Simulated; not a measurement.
# Si2Cu2Er2, a composed functional: a self-consistent calculation at fixed positions

Program: an electronic-structure code (development build), plane waves with its own PAW datasets. The cell is a slab in vacuum. It was generated, and needn't be a real material.

## Input

Lengths are in Å, energies in eV and positions fractional. Keys for the starting density, mixing and convergence are left out.

```yaml
crystal:
  lattice:
    - [4.187898, 0.0, 0.0]
    - [0.022626, 7.452076, 0.0]
    - [0.0, 0.0, 11.141753]
  atoms:
    - { symbol: Si, position: [0.246582, 0.745095, 0.274634] }
    - { symbol: Si, position: [0.201676, 0.241493, 0.05451] }
    - { symbol: Cu, position: [0.26312, 0.21509, 0.279191], spin: 1.0 }
    - { symbol: Cu, position: [0.29678, 0.78201, 0.062917], spin: 1.0 }
    - { symbol: Er, position: [0.743114, 0.005939, 0.153644], spin: 3.0 }
    - { symbol: Er, position: [0.784536, 0.491244, 0.168877], spin: 3.0 }
kpoints:
  mp_grid: { grid: [4, 3, 1], shift: [0.0, 0.5, 0.0] }
magnetization:
  spin_polarized: true
scf:
  occupations: { method: fermi_dirac }
hamiltonian:
  pseudopotentials: { kind: paw }
  xc: { exchange: r2scan, correlation: pbe }
basis:
  ecutwfc: 500
```

## Result

- Free energy: -38730.7426 eV per cell, -6455.1238 eV per atom (its zero depends on the PAW datasets)
- Energy extrapolated to zero smearing: -38730.6609 eV per cell
- Valence electrons: 90
- k-points at the start of the run: 7
- Spin: collinear
- Total spin moment of the cell: about 6.2 μB

Electrons near each atom are the smooth valence density's integral over a sphere (radii in Å: Si 1.40, Cu 1.40, Er 1.40). The spheres may overlap, only waves up to 11 Å⁻¹ are summed, and the values aren't ionic charges. The spin moments are the program's own, from other spheres that don't overlap.

| Atom | Electrons | Spin moment, μB |
|---|---|---|
| Si 1 | 3.02 | 0.00 |
| Si 2 | 3.10 | -0.01 |
| Cu 3 | 18.24 | 0.01 |
| Cu 4 | 18.36 | 0.01 |
| Er 5 | 19.76 | 2.96 |
| Er 6 | 19.69 | 2.92 |

Long-wave Fourier components of the smooth valence density, as its integral over the cell times exp(-iG·r), in electrons:

| h k l | d, Å | Re | Im |
|---|---|---|---|
| 0 0 1 | 11.142 | 39.0 | -66.0 |
| 0 1 0 | 7.452 | 7.66 | -1.80 |
| 0 1 1 | 6.194 | -5.45 | 10.5 |
| 0 1 -1 | 6.194 | 14.1 | 18.9 |
| 0 0 2 | 5.571 | -21.2 | -41.0 |
| 0 1 2 | 4.462 | 15.9 | 20.6 |
| 0 1 -2 | 4.462 | -11.7 | 26.0 |
| 1 0 0 | 4.188 | -2.48 | -2.52 |
| 1 0 1 | 3.920 | 1.25 | 4.83 |
| 1 0 -1 | 3.920 | -5.61 | 4.19 |
| 0 2 0 | 3.726 | -0.15 | -0.25 |
| 0 0 3 | 3.714 | -16.5 | -4.42 |
| 1 1 0 | 3.656 | -4.31 | -9.91 |
| 1 -1 0 | 3.646 | -6.32 | -2.16 |

This state isn't known to be the ground state. An open f shell has many self-consistent states, and a run often ends in a higher one.
